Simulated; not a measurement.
# Ge2Pt, PBE0 with spin-orbit coupling: a self-consistent calculation at fixed positions

Program: an electronic-structure code (development build), plane waves with its own PAW datasets. The cell is a known structure type with other elements put in, at an estimated volume. It was generated, and needn't be a real material.

## Input

Lengths are in Å, energies in eV and positions fractional. Keys for the starting density, mixing and convergence are left out.

```yaml
crystal:
  lattice:
    - [0.0, 2.910413, 2.910413]
    - [2.910413, 0.0, 2.910413]
    - [2.910413, 2.910413, 0.0]
  atoms:
    - { symbol: Ge, position: [0.25, 0.25, 0.25] }
    - { symbol: Ge, position: [0.75, 0.75, 0.75] }
    - { symbol: Pt, position: [0.0, 0.0, 0.0] }
kpoints:
  mp_grid: { grid: [3, 3, 3], shift: [0, 0, 0] }
magnetization:
  noncollinear: true
  spin_orbit: true
scf:
  occupations: { method: fermi_dirac }
hamiltonian:
  pseudopotentials: { kind: paw_fr }
  xc: pbe0
basis:
  ecutwfc: 420
```

## Result

The hybrid ran on the mesh above. Its free energy and density were then corrected to a 5×5×5 mesh, by adding the change that a PBE run showed between the two meshes.

- Free energy: -21125.1502 eV per cell, -7041.7167 eV per atom (its zero depends on the PAW datasets)
- Valence electrons: 46
- k-points at the start of the run: 4
- Spin: spinor wavefunctions, with every site's spin moment under 0.01 μB

Electrons near each atom are the smooth valence density's integral over a sphere (radii in Å: Ge 1.40, Pt 1.40). The spheres may overlap, only waves up to 11 Å⁻¹ are summed, and the values aren't ionic charges.

| Atom | Electrons |
|---|---|
| Ge 1 | 13.07 |
| Ge 2 | 13.07 |
| Pt 3 | 17.46 |

Long-wave Fourier components of the smooth valence density, as the integral over the cell of the density times exp(-iG·r), in electrons:

| h k l | d, Å | Re | Im |
|---|---|---|---|
| 1 1 1 | 3.361 | 12.0 | 0.00 |
| 0 0 1 | 3.361 | 12.0 | 0.00 |
| 0 1 0 | 3.361 | 12.0 | 0.00 |
| 1 0 0 | 3.361 | 12.0 | 0.00 |
| 0 1 1 | 2.910 | -8.41 | 0.00 |
| 1 0 1 | 2.910 | -8.41 | 0.00 |
| 1 1 0 | 2.910 | -8.41 | 0.00 |
| 0 1 -1 | 2.058 | 21.5 | 0.00 |
| 1 0 -1 | 2.058 | 21.5 | 0.00 |
| 1 1 2 | 2.058 | 21.5 | 0.00 |
| 1 2 1 | 2.058 | 21.5 | 0.00 |
| 1 -1 0 | 2.058 | 21.5 | 0.00 |
| 2 1 1 | 2.058 | 21.5 | 0.00 |
| 1 2 2 | 1.755 | 4.78 | 0.00 |

A later search on this cell and these settings reached a state 13 meV per atom lower, so the state above isn't the ground state.
